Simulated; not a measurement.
# IrSi, PBEsol +U with spin-orbit coupling: a self-consistent calculation at fixed positions

Program: an electronic-structure code (development build), plane waves with its own PAW datasets. The cell is a known structure type with other elements put in, at an estimated volume. It was generated, and needn't be a real material.

## Input

Lengths are in Å, energies in eV and positions fractional. Keys for the starting density, mixing and convergence are left out.

```yaml
crystal:
  lattice:
    - [2.90777764, 0.0, 0.0]
    - [0.0, 2.90777764, 0.0]
    - [0.0, 0.0, 2.90777764]
  atoms:
    - { symbol: Ir, position: [0.5, 0.5, 0.5], spin: 1, spin_axis: [-0.85047, 0.17577, -0.49578] }
    - { symbol: Si, position: [0.0, 0.0, 0.0] }
kpoints:
  mp_grid: { grid: [6, 6, 6], shift: [0.0, 0.0, 0.0] }
magnetization:
  noncollinear: true
  spin_orbit: true
scf:
  occupations: { method: methfessel_paxton, width: 0.1486 }
hamiltonian:
  pseudopotentials: { kind: paw_fr }
  xc: pbesol
  hubbard:
    projectors: all-electron-ortho-atomic
    sites: [{ species: Ir, l: d, u: 1.83, j: 0.65 }]
basis:
  ecutwfc: 420
```

## Result

- Free energy: -12451.3617 eV per cell, -6225.6809 eV per atom (its zero depends on the PAW datasets)
- Energy extrapolated to zero smearing: -12451.3621 eV per cell
- Valence electrons: 21
- k-points at the start of the run: 112
- Spin: spinor wavefunctions
- Total spin moment of the cell: about (-0.3, 0.1, -0.2) μB

Electrons near each atom are the smooth valence density's integral over a sphere (radii in Å: Ir 1.40, Si 1.40). The spheres may overlap, only waves up to 11 Å⁻¹ are summed, and the values aren't ionic charges. The spin moments are the program's own, under a smooth weight round each atom that overlaps its neighbours', so an atom can show some of a neighbour's spin and they needn't add up to the total.

| Atom | Electrons | Spin moment (x, y, z), μB |
|---|---|---|
| Ir 1 | 16.53 | -0.22, 0.05, -0.13 |
| Si 2 | 4.14 | -0.03, 0.01, -0.02 |

Eigenvalues of the Hubbard occupation matrices (spin and orbital together):

- Ir 1 5d: 0.73 0.73 0.80 0.80 0.81 0.81 0.84 0.84 0.89 0.89

Long-wave Fourier components of the smooth valence density, as the integral over the cell of the density times exp(-iG·r), in electrons:

| h k l | d, Å | Re | Im |
|---|---|---|---|
| 0 0 1 | 2.908 | -8.71 | 0.00 |
| 0 1 0 | 2.908 | -8.71 | 0.00 |
| 1 0 0 | 2.908 | -8.71 | 0.00 |
| 0 1 1 | 2.056 | 6.03 | 0.00 |
| 0 1 -1 | 2.056 | 6.03 | 0.00 |
| 1 0 1 | 2.056 | 6.02 | 0.00 |
| 1 0 -1 | 2.056 | 6.03 | 0.00 |
| 1 1 0 | 2.056 | 6.03 | 0.00 |
| 1 -1 0 | 2.056 | 6.03 | 0.00 |
| 1 1 1 | 1.679 | -4.06 | 0.00 |
| 1 1 -1 | 1.679 | -4.06 | 0.00 |
| 1 -1 1 | 1.679 | -4.06 | 0.00 |
| 1 -1 -1 | 1.679 | -4.06 | 0.00 |
| 0 0 2 | 1.454 | 2.38 | 0.00 |

This state isn't known to be the ground state.
